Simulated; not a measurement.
# Zr4Cu2S8, r2SCAN: a self-consistent calculation at fixed positions

Program: an electronic-structure code (development build), plane waves with its own PAW datasets. The cell is strained, with displaced atoms. It was generated, and needn't be a real material.

## Input

Lengths are in Å, energies in eV and positions fractional. Keys for the starting density, mixing and convergence are left out.

```yaml
crystal:
  lattice:
    - [-0.058481, 5.351514, 5.377145]
    - [5.191702, 0.040461, 5.278203]
    - [5.167507, 5.228377, 0.064656]
  atoms:
    - { symbol: Zr, position: [0.625161, 0.574631, 0.647875] }
    - { symbol: Zr, position: [0.118599, 0.628791, 0.603191] }
    - { symbol: Zr, position: [0.62973, 0.618442, 0.11968] }
    - { symbol: Zr, position: [0.629101, 0.120327, 0.659543] }
    - { symbol: Cu, position: [0.980108, 0.013087, 0.01349] }
    - { symbol: Cu, position: [0.229082, 0.212125, 0.25387] }
    - { symbol: S, position: [0.353814, 0.400706, 0.338087] }
    - { symbol: S, position: [0.401473, 0.872367, 0.855744] }
    - { symbol: S, position: [0.384759, 0.382868, 0.861587] }
    - { symbol: S, position: [0.838669, 0.385725, 0.87928] }
    - { symbol: S, position: [0.841153, 0.37428, 0.419686] }
    - { symbol: S, position: [0.875021, 0.892424, 0.852531] }
    - { symbol: S, position: [0.389027, 0.916234, 0.351394] }
    - { symbol: S, position: [0.856056, 0.851033, 0.410299] }
kpoints:
  mp_grid: { grid: [3, 3, 3], shift: [0.0, 0.5, 0.5] }
magnetization:
  spin_polarized: false
scf:
  occupations: { method: fermi_dirac }
  lower_state_search: "off"
hamiltonian:
  pseudopotentials: { kind: paw }
  xc: r2scan
basis:
  ecutwfc: 500
```

## Result

- Free energy: -37306.4928 eV per cell, -2664.7495 eV per atom (its zero depends on the PAW datasets)
- Energy extrapolated to zero smearing: -37306.3972 eV per cell
- Valence electrons: 134
- k-points at the start of the run: 14
- Spin: not polarised

Electrons near each atom are the smooth valence density's integral over a sphere (radii in Å: Zr 1.40, Cu 1.40, S 1.32). The spheres may overlap, only waves up to 11 Å⁻¹ are summed, and the values aren't ionic charges.

| Atom | Electrons |
|---|---|
| Zr 1 | 10.39 |
| Zr 2 | 9.87 |
| Zr 3 | 9.91 |
| Zr 4 | 10.18 |
| Cu 5 | 18.47 |
| Cu 6 | 19.09 |
| S 7 | 5.36 |
| S 8 | 5.45 |
| S 9 | 5.65 |
| S 10 | 5.63 |
| S 11 | 5.69 |
| S 12 | 5.55 |
| S 13 | 5.85 |
| S 14 | 5.50 |

Long-wave Fourier components of the smooth valence density, as its integral over the cell times exp(-iG·r), in electrons:

| h k l | d, Å | Re | Im |
|---|---|---|---|
| 1 0 0 | 6.178 | 3.87 | 1.64 |
| 1 1 1 | 6.087 | -0.96 | 5.71 |
| 0 1 0 | 6.027 | 6.08 | -7.06 |
| 0 0 1 | 5.989 | 4.17 | -2.19 |
| 1 1 0 | 5.293 | 3.34 | -4.79 |
| 1 0 1 | 5.267 | -9.60 | -1.38 |
| 0 1 1 | 5.208 | 2.86 | -6.64 |
| 2 1 1 | 3.793 | 29.8 | 3.62 |
| 1 -1 0 | 3.733 | 30.9 | -1.85 |
| 1 0 -1 | 3.724 | 31.5 | 7.20 |
| 1 2 1 | 3.701 | 29.8 | 7.85 |
| 0 1 -1 | 3.677 | 30.3 | 3.56 |
| 1 1 2 | 3.675 | 29.7 | -1.20 |
| 2 1 0 | 3.223 | 17.1 | 28.5 |

This state isn't known to be the ground state.
